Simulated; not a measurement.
# Pt3Mg3Nd3, revPBE: a self-consistent calculation at fixed positions

Program: an electronic-structure code (development build), plane waves with its own PAW datasets. The cell is disordered. It was generated, and needn't be a real material.

## Input

Lengths are in Å, energies in eV and positions fractional. Keys for the starting density, mixing and convergence are left out.

```yaml
crystal:
  lattice:
    - [5.975313, 1.571425, 0.589489]
    - [0.707206, 5.307799, -0.077006]
    - [0.910779, -0.185976, 6.719459]
  atoms:
    - { symbol: Pt, position: [0.238007, 0.772719, 0.870672] }
    - { symbol: Pt, position: [0.399393, 0.304218, 0.041582] }
    - { symbol: Mg, position: [0.957558, 0.621514, 0.513572] }
    - { symbol: Mg, position: [0.175986, 0.312807, 0.761541] }
    - { symbol: Mg, position: [0.805274, 0.759184, 0.919869] }
    - { symbol: Pt, position: [0.445117, 0.253175, 0.40416] }
    - { symbol: Nd, position: [0.325961, 0.802037, 0.2846] }
    - { symbol: Nd, position: [0.772137, 0.209144, 0.666664] }
    - { symbol: Nd, position: [0.87852, 0.288893, 0.157737] }
kpoints:
  mp_grid: { grid: [3, 4, 3], shift: [0.5, 0.0, 0.0] }
magnetization:
  spin_polarized: false
scf:
  occupations: { method: fermi_dirac }
  lower_state_search: "off"
hamiltonian:
  pseudopotentials: { kind: paw }
  xc: revpbe
basis:
  ecutwfc: 420
```

## Result

- Free energy: -65387.5466 eV per cell, -7265.2830 eV per atom (its zero depends on the PAW datasets)
- Energy extrapolated to zero smearing: -65386.6611 eV per cell
- Valence electrons: 126
- k-points at the start of the run: 19
- Spin: not polarised

Electrons near each atom are the smooth valence density's integral over a sphere (radii in Å: Pt 1.40, Mg 1.40, Nd 1.40). The spheres may overlap, only waves up to 11 Å⁻¹ are summed, and the values aren't ionic charges.

| Atom | Electrons |
|---|---|
| Pt 1 | 16.89 |
| Pt 2 | 17.09 |
| Mg 3 | 9.15 |
| Mg 4 | 9.41 |
| Mg 5 | 9.15 |
| Pt 6 | 17.11 |
| Nd 7 | 11.64 |
| Nd 8 | 11.67 |
| Nd 9 | 11.67 |

Long-wave Fourier components of the smooth valence density, as its integral over the cell times exp(-iG·r), in electrons:

| h k l | d, Å | Re | Im |
|---|---|---|---|
| 0 0 1 | 6.578 | 11.0 | 1.70 |
| 1 0 0 | 5.577 | -6.04 | -18.5 |
| 0 1 0 | 4.927 | -8.67 | -17.7 |
| 1 0 1 | 4.879 | -2.75 | 7.82 |
| 1 1 0 | 4.721 | 3.85 | 18.9 |
| 0 1 -1 | 4.184 | 9.45 | 6.57 |
| 1 1 1 | 4.019 | 2.25 | -4.17 |
| 1 0 -1 | 3.820 | 0.74 | -23.9 |
| 0 1 1 | 3.740 | -8.53 | 6.77 |
| 1 1 -1 | 3.674 | 8.58 | -1.76 |
| 0 0 2 | 3.289 | 4.60 | 13.1 |
| 1 0 2 | 3.193 | 13.6 | -4.40 |
| 1 -1 0 | 3.134 | -8.73 | -14.8 |
| 1 -1 1 | 3.094 | 1.71 | 6.95 |

This state isn't known to be the ground state.
